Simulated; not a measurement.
# YbAg4, PBE: a self-consistent calculation at fixed positions

Program: an electronic-structure code (development build), plane waves with its own PAW datasets. The cell is a known structure type with other elements put in, then strained and with its atoms displaced. It was generated, and needn't be a real material.

## Input

Lengths are in Å, energies in eV and positions fractional. Keys for the starting density, mixing and convergence are left out.

```yaml
crystal:
  lattice:
    - [0.160891, -0.104071, 4.231562]
    - [3.444741, -3.271951, 2.328495]
    - [3.344297, 3.332398, -2.070165]
  atoms:
    - { symbol: Yb, position: [0.934091, 0.001766, 0.95846] }
    - { symbol: Ag, position: [0.47548, 0.802956, 0.638267] }
    - { symbol: Ag, position: [0.207653, 0.396994, 0.851291] }
    - { symbol: Ag, position: [0.572766, 0.147652, 0.397544] }
    - { symbol: Ag, position: [0.783232, 0.597016, 0.125528] }
kpoints:
  mp_grid: { grid: [5, 4, 4], shift: [0.5, 0.0, 0.5] }
magnetization:
  spin_polarized: true
scf:
  occupations: { method: fermi_dirac }
hamiltonian:
  pseudopotentials: { kind: paw }
  xc: pbe
basis:
  ecutwfc: 420
```

## Result

- Free energy: -44155.8428 eV per cell, -8831.1686 eV per atom (its zero depends on the PAW datasets)
- Energy extrapolated to zero smearing: -44155.7671 eV per cell
- Valence electrons: 100
- k-points at the start of the run: 40
- Spin: collinear, with every site's spin moment under 0.01 μB

Electrons near each atom are the smooth valence density's integral over a sphere (radii in Å: Yb 1.40, Ag 1.40). The spheres may overlap, only waves up to 11 Å⁻¹ are summed, and the values aren't ionic charges.

| Atom | Electrons |
|---|---|
| Yb 1 | 22.33 |
| Ag 2 | 18.31 |
| Ag 3 | 18.31 |
| Ag 4 | 18.16 |
| Ag 5 | 18.31 |

Long-wave Fourier components of the smooth valence density, as its integral over the cell times exp(-iG·r), in electrons:

| h k l | d, Å | Re | Im |
|---|---|---|---|
| 0 0 1 | 4.737 | 17.1 | 9.32 |
| 0 1 0 | 4.639 | 9.05 | 1.59 |
| 1 1 0 | 3.711 | -10.3 | 6.16 |
| 1 1 -1 | 3.623 | 2.51 | 0.79 |
| 1 0 -1 | 3.463 | 14.9 | 2.90 |
| 1 0 0 | 3.457 | -3.39 | 11.3 |
| 0 1 1 | 3.387 | -11.1 | 3.08 |
| 0 1 -1 | 3.247 | -2.54 | -1.34 |
| 1 2 0 | 2.544 | 52.3 | 9.77 |
| 1 1 1 | 2.514 | 7.66 | 4.50 |
| 1 2 -1 | 2.485 | 6.53 | -3.93 |
| 1 1 -2 | 2.434 | 49.8 | 1.37 |
| 1 0 -2 | 2.410 | -1.34 | 1.29 |
| 1 0 1 | 2.404 | 47.3 | 5.79 |

This state isn't known to be the ground state.
